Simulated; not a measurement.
# Hg4Cl8, r2SCAN: a self-consistent calculation at fixed positions

Program: an electronic-structure code (development build), plane waves with its own PAW datasets. The cell is strained, with displaced atoms. It was generated, and needn't be a real material.

## Input

Lengths are in Å, energies in eV and positions fractional. Keys for the starting density, mixing and convergence are left out.

```yaml
crystal:
  lattice:
    - [4.228291, -0.002741, -0.008529]
    - [-0.008072, 12.484706, 0.014736]
    - [-0.011759, 0.0069, 5.865806]
  atoms:
    - { symbol: Hg, position: [0.056868, 0.111428, 0.246881] }
    - { symbol: Hg, position: [0.913496, 0.875646, 0.793608] }
    - { symbol: Hg, position: [0.549482, 0.376551, 0.763232] }
    - { symbol: Hg, position: [0.43259, 0.627243, 0.245473] }
    - { symbol: Cl, position: [0.435869, 0.24476, 0.222901] }
    - { symbol: Cl, position: [0.614399, 0.736652, 0.740682] }
    - { symbol: Cl, position: [0.876577, 0.249858, 0.750688] }
    - { symbol: Cl, position: [0.108845, 0.763455, 0.230409] }
    - { symbol: Cl, position: [0.788318, 0.502819, 0.218571] }
    - { symbol: Cl, position: [0.209027, 0.503634, 0.737941] }
    - { symbol: Cl, position: [0.323278, 0.001893, 0.753192] }
    - { symbol: Cl, position: [0.747386, 0.001781, 0.27372] }
kpoints:
  mp_grid: { grid: [4, 2, 3], shift: [0.5, 0.5, 0.5] }
magnetization:
  spin_polarized: false
scf:
  occupations: { method: fermi_dirac, width: 0.0519 }
  lower_state_search: "off"
hamiltonian:
  pseudopotentials: { kind: paw }
  xc: r2scan
basis:
  ecutwfc: 500
```

## Result

- Free energy: -63985.5024 eV per cell, -5332.1252 eV per atom (its zero depends on the PAW datasets)
- Energy extrapolated to zero smearing: -63985.5024 eV per cell
- Valence electrons: 136
- k-points at the start of the run: 12
- Spin: not polarised

Electrons near each atom are the smooth valence density's integral over a sphere (radii in Å: Hg 1.40, Cl 1.28). The spheres may overlap, only waves up to 11 Å⁻¹ are summed, and the values aren't ionic charges.

| Atom | Electrons |
|---|---|
| Hg 1 | 19.15 |
| Hg 2 | 18.68 |
| Hg 3 | 18.94 |
| Hg 4 | 18.81 |
| Cl 5 | 6.27 |
| Cl 6 | 6.35 |
| Cl 7 | 6.44 |
| Cl 8 | 6.35 |
| Cl 9 | 6.35 |
| Cl 10 | 6.38 |
| Cl 11 | 6.23 |
| Cl 12 | 6.91 |

Long-wave Fourier components of the smooth valence density, as the integral over the cell of the density times exp(-iG·r), in electrons:

| h k l | d, Å | Re | Im |
|---|---|---|---|
| 0 1 0 | 12.485 | 1.44 | 1.53 |
| 0 2 0 | 6.242 | 3.06 | -0.89 |
| 0 0 1 | 5.866 | 8.28 | -0.38 |
| 0 1 1 | 5.314 | 2.43 | -0.99 |
| 0 1 -1 | 5.304 | -0.70 | 4.51 |
| 0 2 1 | 4.280 | -60.8 | 3.01 |
| 0 2 -1 | 4.270 | 58.5 | 6.48 |
| 1 0 0 | 4.228 | -1.88 | 3.12 |
| 0 3 0 | 4.162 | 2.83 | -2.48 |
| 1 -1 0 | 4.006 | 35.3 | 1.00 |
| 1 1 0 | 4.003 | 35.6 | 3.77 |
| 1 -2 0 | 3.503 | 24.4 | -1.29 |
| 1 2 0 | 3.499 | -17.7 | -1.70 |
| 1 0 -1 | 3.437 | 17.6 | 4.97 |

This state isn't known to be the ground state.
